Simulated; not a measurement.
# Zn2P2Ca, r2SCAN: a self-consistent calculation at fixed positions

Program: an electronic-structure code (development build), plane waves with its own PAW datasets. The cell is strained, with displaced atoms. It was generated, and needn't be a real material.

## Input

Lengths are in Å, energies in eV and positions fractional. Keys for the starting density, mixing and convergence are left out.

```yaml
crystal:
  lattice:
    - [1.979635, 3.414018, 0.002034]
    - [-1.978663, 3.413456, -0.000966]
    - [0.005079, 0.001044, 6.687344]
  atoms:
    - { symbol: Zn, position: [0.364339, 0.322864, 0.639414] }
    - { symbol: Zn, position: [0.675338, 0.677933, 0.366472] }
    - { symbol: P, position: [0.335381, 0.357334, 0.267724] }
    - { symbol: P, position: [0.676214, 0.645167, 0.730889] }
    - { symbol: Ca, position: [0.009978, 0.987466, 0.995139] }
kpoints:
  mp_grid: { grid: [5, 5, 3], shift: [0.0, 0.0, 0.0] }
magnetization:
  spin_polarized: false
scf:
  occupations: { method: cold, width: 0.0526 }
  lower_state_search: "off"
hamiltonian:
  pseudopotentials: { kind: paw }
  xc: r2scan
basis:
  ecutwfc: 500
```

## Result

- Free energy: -9995.3712 eV per cell, -1999.0742 eV per atom (its zero depends on the PAW datasets)
- Energy extrapolated to zero smearing: -9995.3712 eV per cell
- Valence electrons: 44
- k-points at the start of the run: 38
- Spin: not polarised

Electrons near each atom are the smooth valence density's integral over a sphere (radii in Å: Zn 1.40, P 1.39, Ca 1.40). The spheres may overlap, only waves up to 11 Å⁻¹ are summed, and the values aren't ionic charges.

| Atom | Electrons |
|---|---|
| Zn 1 | 11.56 |
| Zn 2 | 11.54 |
| P 3 | 4.78 |
| P 4 | 4.83 |
| Ca 5 | 8.48 |

Long-wave Fourier components of the smooth valence density, as its integral over the cell times exp(-iG·r), in electrons:

| h k l | d, Å | Re | Im |
|---|---|---|---|
| 0 0 1 | 6.687 | -6.76 | 0.51 |
| 1 0 0 | 3.425 | -6.11 | 0.94 |
| 0 1 0 | 3.424 | -4.71 | 0.54 |
| 1 1 0 | 3.414 | -4.57 | 1.31 |
| 0 0 2 | 3.344 | -0.95 | 0.44 |
| 1 0 1 | 3.050 | 19.2 | -2.50 |
| 0 1 -1 | 3.049 | 2.24 | 0.13 |
| 1 0 -1 | 3.046 | 4.77 | -0.20 |
| 0 1 1 | 3.046 | 19.3 | 0.28 |
| 1 1 1 | 3.041 | 3.76 | 0.94 |
| 1 1 -1 | 3.040 | 18.9 | -1.72 |
| 1 0 2 | 2.394 | -4.97 | 1.72 |
| 0 1 -2 | 2.394 | 19.3 | 0.53 |
| 0 1 2 | 2.391 | -6.19 | 1.11 |

This state isn't known to be the ground state.
